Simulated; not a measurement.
# Br6Ti2Cs2, PBE: a self-consistent calculation at fixed positions

Program: an electronic-structure code (development build), plane waves with its own PAW datasets. The cell is a slab in vacuum. It was generated, and needn't be a real material.

## Input

Lengths are in Å, energies in eV and positions fractional. Keys for the starting density, mixing and convergence are left out.

```yaml
crystal:
  lattice:
    - [6.624631, 0.0, 0.0]
    - [0.097625, 7.727453, 0.0]
    - [0.0, 0.0, 18.78955698]
  atoms:
    - { symbol: Br, position: [0.214311, 0.485957, 0.5588249] }
    - { symbol: Br, position: [0.706077, 0.223801, 0.62225084] }
    - { symbol: Br, position: [0.201067, 0.005199, 0.56645384] }
    - { symbol: Br, position: [0.754606, 0.018213, 0.44342034] }
    - { symbol: Br, position: [0.241934, 0.258569, 0.37774916] }
    - { symbol: Br, position: [0.741221, 0.517892, 0.44876589] }
    - { symbol: Ti, position: [0.975044, 0.256141, 0.5053772] }
    - { symbol: Ti, position: [0.475977, 0.238465, 0.50358726] }
    - { symbol: Cs, position: [0.705392, 0.760255, 0.62210602] }
    - { symbol: Cs, position: [0.225862, 0.761914, 0.38315195] }
kpoints:
  mp_grid: { grid: [3, 3, 1], shift: [0.5, 0.0, 0.0] }
magnetization:
  spin_polarized: false
scf:
  occupations: { method: fermi_dirac }
hamiltonian:
  pseudopotentials: { kind: paw }
  xc: pbe
basis:
  ecutwfc: 420
```

## Result

- Free energy: -33052.3808 eV per cell, -3305.2381 eV per atom (its zero depends on the PAW datasets)
- Energy extrapolated to zero smearing: -33052.1284 eV per cell
- Valence electrons: 84
- k-points at the start of the run: 5
- Spin: not polarised

Electrons near each atom are the smooth valence density's integral over a sphere (radii in Å: Br 1.40, Ti 1.40, Cs 1.40). The spheres may overlap, only waves up to 11 Å⁻¹ are summed, and the values aren't ionic charges.

| Atom | Electrons |
|---|---|
| Br 1 | 6.11 |
| Br 2 | 6.09 |
| Br 3 | 6.09 |
| Br 4 | 6.11 |
| Br 5 | 6.05 |
| Br 6 | 6.07 |
| Ti 7 | 10.65 |
| Ti 8 | 10.57 |
| Cs 9 | 6.67 |
| Cs 10 | 6.67 |

Long-wave Fourier components of the smooth valence density, as the integral over the cell of the density times exp(-iG·r), in electrons:

| h k l | d, Å | Re | Im |
|---|---|---|---|
| 0 0 1 | 18.790 | -71.8 | 1.56 |
| 0 0 2 | 9.395 | 43.2 | -2.33 |
| 0 1 0 | 7.728 | 2.07 | -20.5 |
| 0 1 1 | 7.147 | -0.79 | 21.4 |
| 0 1 -1 | 7.147 | -2.00 | 19.4 |
| 1 0 0 | 6.624 | 0.78 | 0.07 |
| 0 0 3 | 6.263 | -14.9 | 2.18 |
| 1 0 1 | 6.247 | -9.68 | -2.13 |
| 1 0 -1 | 6.247 | 7.37 | 1.66 |
| 0 1 2 | 5.968 | -1.64 | -21.4 |
| 0 1 -2 | 5.968 | 1.27 | -18.7 |
| 1 0 2 | 5.414 | 10.2 | 2.75 |
| 1 0 -2 | 5.414 | -6.46 | -1.30 |
| 1 1 0 | 5.061 | -1.15 | 1.15 |

This state isn't known to be the ground state.
